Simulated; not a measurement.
# Ba2CuBrO2, r2SCAN +U: a self-consistent calculation at fixed positions

Program: an electronic-structure code (development build), plane waves with its own PAW datasets. The cell is strained, with displaced atoms. It was generated, and needn't be a real material.

## Input

Lengths are in Å, energies in eV and positions fractional. Keys for the starting density, mixing and convergence are left out.

```yaml
crystal:
  lattice:
    - [4.368752, -0.060791, 0.040389]
    - [-2.237023, 3.863498, -0.035853]
    - [-2.109413, 1.266684, 9.706563]
  atoms:
    - { symbol: Ba, position: [0.711326, 0.22211, 0.215421] }
    - { symbol: Ba, position: [0.293992, 0.781439, 0.748337] }
    - { symbol: Cu, position: [0.485786, 0.492289, 0.519449] }
    - { symbol: Br, position: [0.005584, 0.994961, 0.00085] }
    - { symbol: O, position: [0.469516, 0.597355, 0.320727] }
    - { symbol: O, position: [0.549872, 0.41825, 0.697173] }
kpoints:
  mp_grid: { grid: [5, 5, 2], shift: [0.0, 0.5, 0.0] }
magnetization:
  spin_polarized: true
scf:
  occupations: { method: gaussian, width: 0.1589 }
hamiltonian:
  pseudopotentials: { kind: paw }
  xc: r2scan
  hubbard:
    projectors: all-electron-ortho-atomic
    sites: [{ species: Cu, l: d, u_eff: 2.26 }]
basis:
  ecutwfc: 500
```

## Result

- Free energy: -22497.4837 eV per cell, -3749.5806 eV per atom (its zero depends on the PAW datasets)
- Energy extrapolated to zero smearing: -22497.4837 eV per cell
- Valence electrons: 58
- k-points at the start of the run: 26
- Spin: collinear, with every site's spin moment under 0.01 μB

Electrons near each atom are the smooth valence density's integral over a sphere (radii in Å: Ba 1.40, Cu 1.40, Br 1.40, O 0.95). The spheres may overlap, only waves up to 11 Å⁻¹ are summed, and the values aren't ionic charges.

| Atom | Electrons |
|---|---|
| Ba 1 | 7.35 |
| Ba 2 | 7.39 |
| Cu 3 | 19.12 |
| Br 4 | 6.15 |
| O 5 | 5.60 |
| O 6 | 5.74 |

Eigenvalues of the Hubbard occupation matrices (spin up; spin down):

- Cu 3 3d: 0.85 0.99 0.99 1.00 1.00; 0.85 0.99 0.99 1.00 1.00

Long-wave Fourier components of the smooth valence density, as its integral over the cell times exp(-iG·r), in electrons:

| h k l | d, Å | Re | Im |
|---|---|---|---|
| 0 0 1 | 9.730 | -14.6 | 2.65 |
| 0 0 2 | 4.865 | 1.56 | -5.98 |
| 0 1 0 | 3.803 | -18.8 | -0.21 |
| 1 -1 -1 | 3.797 | -21.6 | -3.23 |
| 1 -1 0 | 3.732 | 17.4 | 0.33 |
| 1 0 0 | 3.725 | -24.2 | -0.92 |
| 0 1 1 | 3.699 | 19.0 | -2.89 |
| 1 0 -1 | 3.622 | 16.2 | 4.36 |
| 0 1 -1 | 3.404 | 25.3 | 1.66 |
| 1 -1 -2 | 3.370 | 26.4 | 2.21 |
| 1 0 1 | 3.352 | 27.7 | -0.05 |
| 0 0 3 | 3.244 | -4.32 | 3.00 |
| 1 -1 1 | 3.239 | -9.03 | 0.55 |
| 0 1 2 | 3.192 | -12.1 | 1.98 |

This state isn't known to be the ground state.
